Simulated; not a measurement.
# CoAuF6, a composed functional: a self-consistent calculation at fixed positions

Program: an electronic-structure code (development build), plane waves with its own PAW datasets. The cell is a known structure type with other elements put in, at an estimated volume. It was generated, and needn't be a real material.

## Input

Lengths are in Å, energies in eV and positions fractional. Keys for the starting density, mixing and convergence are left out.

```yaml
crystal:
  lattice:
    - [0.0, 4.055954, 4.055954]
    - [4.055954, 0.0, 4.055954]
    - [4.055954, 4.055954, 0.0]
  atoms:
    - { symbol: Co, position: [0.0, 0.0, 0.0] }
    - { symbol: Au, position: [0.5, 0.5, 0.5] }
    - { symbol: F, position: [0.748, 0.252, 0.252] }
    - { symbol: F, position: [0.252, 0.748, 0.252] }
    - { symbol: F, position: [0.252, 0.748, 0.748] }
    - { symbol: F, position: [0.748, 0.252, 0.748] }
    - { symbol: F, position: [0.252, 0.252, 0.748] }
    - { symbol: F, position: [0.748, 0.748, 0.252] }
kpoints:
  mp_grid: { grid: [4, 4, 4], shift: [0.0, 0.0, 0.0] }
magnetization:
  spin_polarized: false
scf:
  occupations: { method: fermi_dirac }
  lower_state_search: "off"
hamiltonian:
  pseudopotentials: { kind: paw }
  xc:
    exchange: { pbe: { weight: 1.0, kappa: 0.921, mu: 0.2025 } }
    correlation: pbe
basis:
  ecutwfc: 420
```

## Result

- Free energy: -23081.5722 eV per cell, -2885.1965 eV per atom (its zero depends on the PAW datasets)
- Energy extrapolated to zero smearing: -23081.4082 eV per cell
- Valence electrons: 78
- k-points at the start of the run: 8
- Spin: not polarised

Electrons near each atom are the smooth valence density's integral over a sphere (radii in Å: Co 1.39, Au 1.40, F 0.96). The spheres may overlap, only waves up to 11 Å⁻¹ are summed, and the values aren't ionic charges.

| Atom | Electrons |
|---|---|
| Co 1 | 16.28 |
| Au 2 | 18.07 |
| F 3 | 6.67 |
| F 4 | 6.67 |
| F 5 | 6.67 |
| F 6 | 6.67 |
| F 7 | 6.67 |
| F 8 | 6.67 |

Long-wave Fourier components of the smooth valence density, as its integral over the cell times exp(-iG·r), in electrons:

| h k l | d, Å | Re | Im |
|---|---|---|---|
| 0 0 1 | 4.683 | -0.96 | 0.00 |
| 0 1 0 | 4.683 | -0.96 | 0.00 |
| 1 0 0 | 4.683 | -0.96 | 0.00 |
| 1 1 1 | 4.683 | -0.96 | 0.00 |
| 0 1 1 | 4.056 | 40.0 | 0.00 |
| 1 0 1 | 4.056 | 40.0 | 0.00 |
| 1 1 0 | 4.056 | 40.0 | 0.00 |
| 0 1 -1 | 2.868 | 12.4 | 0.00 |
| 1 0 -1 | 2.868 | 12.4 | 0.00 |
| 1 1 2 | 2.868 | 12.4 | 0.00 |
| 1 2 1 | 2.868 | 12.4 | 0.00 |
| 1 -1 0 | 2.868 | 12.4 | 0.00 |
| 2 1 1 | 2.868 | 12.4 | 0.00 |
| 0 1 2 | 2.446 | 1.79 | 0.00 |

This state isn't known to be the ground state.
